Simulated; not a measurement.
# La15In5, PBE: a self-consistent calculation at fixed positions

Program: an electronic-structure code (development build), plane waves with its own PAW datasets. The cell is a slab in vacuum. It was generated, and needn't be a real material.

## Input

Lengths are in Å, energies in eV and positions fractional. Keys for the starting density, mixing and convergence are left out.

```yaml
crystal:
  lattice:
    - [5.193306, 0.0, 0.0]
    - [0.073084, -5.156965, 0.0]
    - [0.0, 0.0, 37.775114]
  atoms:
    - { symbol: La, position: [0.518083, 0.475053, 0.099353] }
    - { symbol: La, position: [0.497207, 0.485949, 0.237333] }
    - { symbol: La, position: [0.513423, 0.457694, 0.370347] }
    - { symbol: La, position: [0.494083, 0.450923, 0.508572] }
    - { symbol: La, position: [0.557147, 0.431212, 0.638629] }
    - { symbol: La, position: [0.507184, 0.991138, 0.035069] }
    - { symbol: La, position: [0.507474, 0.987048, 0.168737] }
    - { symbol: La, position: [0.504649, 0.963567, 0.301236] }
    - { symbol: La, position: [0.501906, 0.93383, 0.437203] }
    - { symbol: La, position: [0.521638, 0.979174, 0.571848] }
    - { symbol: La, position: [0.977907, 0.520571, 0.033965] }
    - { symbol: La, position: [0.019504, 0.469114, 0.167511] }
    - { symbol: La, position: [0.997989, 0.483091, 0.302637] }
    - { symbol: La, position: [0.060349, 0.434906, 0.442581] }
    - { symbol: La, position: [0.052029, 0.449217, 0.578086] }
    - { symbol: In, position: [0.989306, 0.993293, 0.101312] }
    - { symbol: In, position: [0.053541, 0.934953, 0.238657] }
    - { symbol: In, position: [0.002133, 0.950434, 0.36781] }
    - { symbol: In, position: [0.038029, 0.936448, 0.503014] }
    - { symbol: In, position: [0.036392, 0.890903, 0.640106] }
kpoints:
  mp_grid: { grid: [4, 4, 1], shift: [0.0, 0.0, 0.0] }
magnetization:
  spin_polarized: false
scf:
  occupations: { method: fermi_dirac }
  lower_state_search: "off"
hamiltonian:
  pseudopotentials: { kind: paw }
  xc: pbe
basis:
  ecutwfc: 420
```

## Result

- Free energy: -121743.4976 eV per cell, -6087.1749 eV per atom (its zero depends on the PAW datasets)
- Energy extrapolated to zero smearing: -121742.9990 eV per cell
- Valence electrons: 230
- k-points at the start of the run: 10
- Spin: not polarised

Electrons near each atom are the smooth valence density's integral over a sphere (radii in Å: La 1.40, In 1.40). The spheres may overlap, only waves up to 11 Å⁻¹ are summed, and the values aren't ionic charges.

| Atom | Electrons |
|---|---|
| La 1 | 8.28 |
| La 2 | 8.28 |
| La 3 | 8.24 |
| La 4 | 8.28 |
| La 5 | 8.20 |
| La 6 | 8.24 |
| La 7 | 8.25 |
| La 8 | 8.28 |
| La 9 | 8.26 |
| La 10 | 8.28 |
| La 11 | 8.24 |
| La 12 | 8.24 |
| La 13 | 8.27 |
| La 14 | 8.27 |
| La 15 | 8.29 |
| In 16 | 11.44 |
| In 17 | 11.48 |
| In 18 | 11.43 |
| In 19 | 11.45 |
| In 20 | 11.40 |

Long-wave Fourier components of the smooth valence density, as its integral over the cell times exp(-iG·r), in electrons:

| h k l | d, Å | Re | Im |
|---|---|---|---|
| 0 0 1 | 37.775 | -49.0 | -78.8 |
| 0 0 2 | 18.888 | 20.8 | -44.1 |
| 0 0 3 | 12.592 | 3.62 | 1.20 |
| 0 0 4 | 9.444 | -13.8 | -20.5 |
| 0 0 5 | 7.555 | 3.32 | -22.3 |
| 0 0 6 | 6.296 | 1.13 | 3.13 |
| 0 0 7 | 5.396 | -19.1 | -4.96 |
| 1 0 0 | 5.193 | 14.1 | -7.26 |
| 0 1 0 | 5.157 | 12.8 | 9.80 |
| 1 0 1 | 5.144 | -6.28 | 4.38 |
| 1 0 -1 | 5.144 | -1.11 | 11.7 |
| 0 1 1 | 5.110 | -0.39 | -9.35 |
| 0 1 -1 | 5.110 | -5.51 | 2.33 |
| 1 0 2 | 5.007 | 0.17 | -3.88 |

This state isn't known to be the ground state.
